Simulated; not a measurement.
# CdMgC2O6, HSE06: a self-consistent calculation at fixed positions

Program: an electronic-structure code (development build), plane waves with its own PAW datasets. The cell matches entry 9000106 of the Crystallography Open Database, at 1.010 times its volume per atom.

## Input

Lengths are in Å, energies in eV and positions fractional. Keys for the starting density, mixing and convergence are left out.

```yaml
crystal:
  lattice:
    - [2.396136, 4.150226, 0.0]
    - [-2.396136, 4.150226, 0.0]
    - [0.0, -2.766817, 5.230338]
  atoms:
    - { symbol: Cd, position: [0.0, 0.0, 0.0] }
    - { symbol: Mg, position: [0.5, 0.5, 0.5] }
    - { symbol: C, position: [0.2435, 0.2435, 0.7305] }
    - { symbol: C, position: [0.7565, 0.7565, 0.2695] }
    - { symbol: O, position: [0.7618, 0.7662, 0.8367] }
    - { symbol: O, position: [0.3087, 0.7618, 0.8367] }
    - { symbol: O, position: [0.7662, 0.3087, 0.8367] }
    - { symbol: O, position: [0.2382, 0.2338, 0.1633] }
    - { symbol: O, position: [0.6913, 0.2382, 0.1633] }
    - { symbol: O, position: [0.2338, 0.6913, 0.1633] }
kpoints:
  mp_grid: { grid: [3, 3, 2], shift: [0, 0, 0] }
magnetization:
  spin_polarized: false
scf:
  occupations: { method: cold, width: 0.0157 }
hamiltonian:
  pseudopotentials: { kind: paw }
  xc: hse06
basis:
  ecutwfc: 420
```

## Result

The hybrid ran on the mesh above. Its free energy and density were then corrected to a 5×5×4 mesh, by adding the change that a PBE run showed between the two meshes.

- Free energy: -14045.2290 eV per cell, -1404.5229 eV per atom (its zero depends on the PAW datasets)
- Valence electrons: 74
- k-points at the start of the run: 10
- Spin: not polarised

Electrons near each atom are the smooth valence density's integral over a sphere (radii in Å: Cd 1.40, Mg 1.40, C 1.06, O 0.95). The spheres may overlap, only waves up to 11 Å⁻¹ are summed, and the values aren't ionic charges.

| Atom | Electrons |
|---|---|
| Cd 1 | 22.70 |
| Mg 2 | 9.15 |
| C 3 | 2.68 |
| C 4 | 2.68 |
| O 5 | 5.70 |
| O 6 | 5.71 |
| O 7 | 5.71 |
| O 8 | 5.70 |
| O 9 | 5.71 |
| O 10 | 5.71 |

Long-wave Fourier components of the smooth valence density, as its integral over the cell times exp(-iG·r), in electrons:

| h k l | d, Å | Re | Im |
|---|---|---|---|
| 0 0 1 | 5.230 | 24.8 | 0.00 |
| 0 1 0 | 4.012 | 5.88 | 0.00 |
| 1 0 0 | 4.012 | 5.88 | 0.00 |
| 1 1 -1 | 4.012 | 5.88 | 0.00 |
| 0 1 -1 | 3.669 | 25.6 | 0.00 |
| 1 0 -1 | 3.669 | 25.6 | 0.00 |
| 1 1 0 | 3.669 | 25.6 | 0.00 |
| 0 1 1 | 2.851 | 14.5 | 0.00 |
| 1 0 1 | 2.851 | 14.5 | 0.00 |
| 1 1 -2 | 2.851 | 14.5 | 0.00 |
| 0 0 2 | 2.615 | 4.03 | 0.00 |
| 0 1 -2 | 2.503 | 13.5 | 0.00 |
| 1 0 -2 | 2.503 | 13.5 | 0.00 |
| 1 1 1 | 2.503 | 13.5 | 0.00 |

This state isn't known to be the ground state.
